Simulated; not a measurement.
# Ti2N2Br2, ωPBEh: a self-consistent calculation at fixed positions

Program: an electronic-structure code (development build), plane waves with its own PAW datasets. The cell is strained, with displaced atoms. It was generated, and needn't be a real material.

## Input

Lengths are in Å, energies in eV and positions fractional. Keys for the starting density, mixing and convergence are left out.

```yaml
crystal:
  lattice:
    - [3.988709, 0.005052, -0.005176]
    - [0.004309, 3.397965, 0.001552]
    - [-0.010981, 0.00386, 8.480695]
  atoms:
    - { symbol: Ti, position: [0.986572, 0.478446, 0.10008], spin: 1.0 }
    - { symbol: Ti, position: [0.5228, 0.96382, 0.932054], spin: 1.0 }
    - { symbol: "N", position: [0.996308, 0.04142, 0.941667], spin: 0.0 }
    - { symbol: "N", position: [0.574087, 0.470076, 0.025568], spin: 0.0 }
    - { symbol: Br, position: [0.985012, 0.085285, 0.351761], spin: 0.0 }
    - { symbol: Br, position: [0.4569, 0.586663, 0.665768], spin: 0.0 }
kpoints:
  mp_grid: { grid: [3, 3, 1], shift: [0, 0, 0] }
magnetization:
  spin_polarized: true
scf:
  occupations: { method: fermi_dirac }
hamiltonian:
  pseudopotentials: { kind: paw }
  xc: wpbeh
basis:
  ecutwfc: 420
```

## Result

The hybrid ran on the mesh above. Its free energy and density were then corrected to a 5×5×2 mesh, by adding the change that a PBE run showed between the two meshes.

- Free energy: -11344.0045 eV per cell, -1890.6674 eV per atom (its zero depends on the PAW datasets)
- Valence electrons: 48
- k-points at the start of the run: 5
- Spin: collinear, with every site's spin moment under 0.01 μB

Electrons near each atom are the smooth valence density's integral over a sphere (radii in Å: Ti 1.40, N 1.02, Br 1.40). The spheres may overlap, only waves up to 11 Å⁻¹ are summed, and the values aren't ionic charges.

| Atom | Electrons |
|---|---|
| Ti 1 | 11.48 |
| Ti 2 | 11.79 |
| N 3 | 4.94 |
| N 4 | 5.24 |
| Br 5 | 6.06 |
| Br 6 | 6.05 |

Long-wave Fourier components of the smooth valence density, as the integral over the cell of the density times exp(-iG·r), in electrons:

| h k l | d, Å | Re | Im |
|---|---|---|---|
| 0 0 1 | 8.481 | 21.1 | -0.47 |
| 0 0 2 | 4.240 | 12.1 | 0.09 |
| 1 0 0 | 3.989 | 0.63 | 3.24 |
| 1 0 -1 | 3.613 | -2.30 | 16.1 |
| 1 0 1 | 3.606 | 0.45 | -8.45 |
| 0 1 0 | 3.398 | -0.22 | -0.96 |
| 0 1 1 | 3.155 | -3.72 | 3.89 |
| 0 1 -1 | 3.153 | 3.94 | -5.30 |
| 1 0 -2 | 2.909 | -1.77 | 6.56 |
| 1 0 2 | 2.902 | -2.85 | -1.19 |
| 0 0 3 | 2.827 | 9.50 | 0.62 |
| 0 1 2 | 2.653 | 2.23 | 16.5 |
| 0 1 -2 | 2.650 | 1.41 | -17.8 |
| 1 1 0 | 2.590 | -2.75 | -4.99 |

This state isn't known to be the ground state. A hybrid can settle in a wrong state on a partly filled d or f shell, so these values are doubtful.
